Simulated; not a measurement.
# HfBrP2S7, a composed functional: a self-consistent calculation at fixed positions

Program: an electronic-structure code (development build), plane waves with its own PAW datasets. The cell is a known structure type with other elements put in, then strained and with its atoms displaced. It was generated, and needn't be a real material.

## Input

Lengths are in Å, energies in eV and positions fractional. Keys for the starting density, mixing and convergence are left out.

```yaml
crystal:
  lattice:
    - [4.179026, 4.816542, 0.075089]
    - [4.262065, -4.890308, 0.048785]
    - [0.777039, -0.02472, -6.191238]
  atoms:
    - { symbol: Hf, position: [0.483054, 0.520338, 0.012425] }
    - { symbol: Br, position: [0.082448, 0.899518, 0.52841] }
    - { symbol: P, position: [0.033231, 0.353072, 0.927182] }
    - { symbol: P, position: [0.605981, 0.941723, 0.076371] }
    - { symbol: S, position: [0.831631, 0.466635, 0.779538] }
    - { symbol: S, position: [0.542971, 0.185362, 0.23665] }
    - { symbol: S, position: [0.472724, 0.830407, 0.852907] }
    - { symbol: S, position: [0.158628, 0.49001, 0.165641] }
    - { symbol: S, position: [0.330651, 0.380496, 0.71401] }
    - { symbol: S, position: [0.617212, 0.692886, 0.275462] }
    - { symbol: S, position: [0.950848, 0.010144, 0.983148] }
kpoints:
  mp_grid: { grid: [3, 3, 3], shift: [0.5, 0.5, 0.5] }
magnetization:
  spin_polarized: false
scf:
  occupations: { method: fermi_dirac }
  lower_state_search: "off"
hamiltonian:
  pseudopotentials: { kind: paw }
  xc: { exchange: r2scan, correlation: pbe }
basis:
  ecutwfc: 500
```

## Result

- Free energy: -26385.2045 eV per cell, -2398.6550 eV per atom (its zero depends on the PAW datasets)
- Energy extrapolated to zero smearing: -26385.1385 eV per cell
- Valence electrons: 85
- k-points at the start of the run: 14
- Spin: not polarised

Electrons near each atom are the smooth valence density's integral over a sphere (radii in Å: Hf 1.40, Br 1.40, P 1.39, S 1.32). The spheres may overlap, only waves up to 11 Å⁻¹ are summed, and the values aren't ionic charges.

| Atom | Electrons |
|---|---|
| Hf 1 | 24.82 |
| Br 2 | 5.92 |
| P 3 | 5.74 |
| P 4 | 6.04 |
| S 5 | 5.73 |
| S 6 | 5.52 |
| S 7 | 6.01 |
| S 8 | 5.83 |
| S 9 | 5.46 |
| S 10 | 5.80 |
| S 11 | 5.33 |

Long-wave Fourier components of the smooth valence density, as its integral over the cell times exp(-iG·r), in electrons:

| h k l | d, Å | Re | Im |
|---|---|---|---|
| 0 1 0 | 6.400 | -23.0 | 4.08 |
| 1 0 0 | 6.296 | -23.2 | -2.73 |
| 0 0 1 | 6.202 | 33.8 | -0.79 |
| 1 -1 0 | 4.853 | 21.7 | 11.6 |
| 0 1 1 | 4.663 | -19.0 | -1.32 |
| 1 0 1 | 4.603 | -18.7 | 8.49 |
| 0 1 -1 | 4.271 | -22.0 | 1.47 |
| 1 0 -1 | 4.254 | -23.3 | -5.48 |
| 1 1 0 | 4.195 | 16.3 | -0.14 |
| 1 -1 -1 | 3.833 | 13.0 | 16.5 |
| 1 -1 1 | 3.811 | 16.5 | 14.4 |
| 1 1 1 | 3.667 | 19.7 | -1.40 |
| 1 1 -1 | 3.310 | 8.56 | -2.05 |
| 0 2 0 | 3.200 | 22.1 | 3.88 |

This state isn't known to be the ground state.
